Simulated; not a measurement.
# Br, a composed functional: a self-consistent calculation at fixed positions

Program: an electronic-structure code (development build), plane waves with its own PAW datasets. The system is an isolated atom, molecule or cluster in a periodic box.

## Input

Lengths are in Å, energies in eV and positions fractional. Keys for the starting density, mixing and convergence are left out.

```yaml
crystal:
  lattice:
    - [8.393861, 0.0, 0.0]
    - [0.0, 9.708986, 0.0]
    - [0.0, 0.0, 10.269606]
  atoms:
    - { symbol: Br, position: [0.813288, 0.198949, 0.905044] }
kpoints:
  mp_grid: { grid: [1, 1, 1], shift: [0.0, 0.0, 0.0] }
magnetization:
  spin_polarized: false
scf:
  occupations: { method: fermi_dirac }
  lower_state_search: "off"
hamiltonian:
  pseudopotentials: { kind: paw }
  xc: { exchange: r2scan, correlation: pbesol }
basis:
  ecutwfc: 500
```

## Result

- Free energy: -2797.3826 eV per cell, -2797.3826 eV per atom (its zero depends on the PAW datasets)
- Energy extrapolated to zero smearing: -2797.2474 eV per cell
- Valence electrons: 7
- k-points at the start of the run: 1
- Spin: not polarised

Electrons near each atom are the smooth valence density's integral over a sphere (radii in Å: Br 1.40). The spheres may overlap, only waves up to 11 Å⁻¹ are summed, and the values aren't ionic charges.

| Atom | Electrons |
|---|---|
| Br 1 | 5.74 |

Long-wave Fourier components of the smooth valence density, as its integral over the cell times exp(-iG·r), in electrons:

| h k l | d, Å | Re | Im |
|---|---|---|---|
| 0 0 1 | 10.270 | 5.35 | 3.63 |
| 0 1 0 | 9.709 | 2.02 | -6.08 |
| 1 0 0 | 8.394 | 2.41 | 5.73 |
| 0 1 1 | 7.055 | 4.70 | -3.60 |
| 0 1 -1 | 7.055 | -1.61 | -5.69 |
| 1 0 1 | 6.499 | -1.14 | 5.63 |
| 1 0 -1 | 6.499 | 4.81 | 3.13 |
| 1 1 0 | 6.350 | 5.67 | -0.44 |
| 1 -1 0 | 6.350 | -4.28 | 3.75 |
| 1 1 1 | 5.401 | 4.56 | 2.61 |
| 1 1 -1 | 5.401 | 4.11 | -3.28 |
| 1 -1 1 | 5.401 | -5.22 | 0.64 |
| 1 -1 -1 | 5.401 | -1.33 | 5.09 |
| 0 0 2 | 5.135 | 1.88 | 4.74 |

This state isn't known to be the ground state.
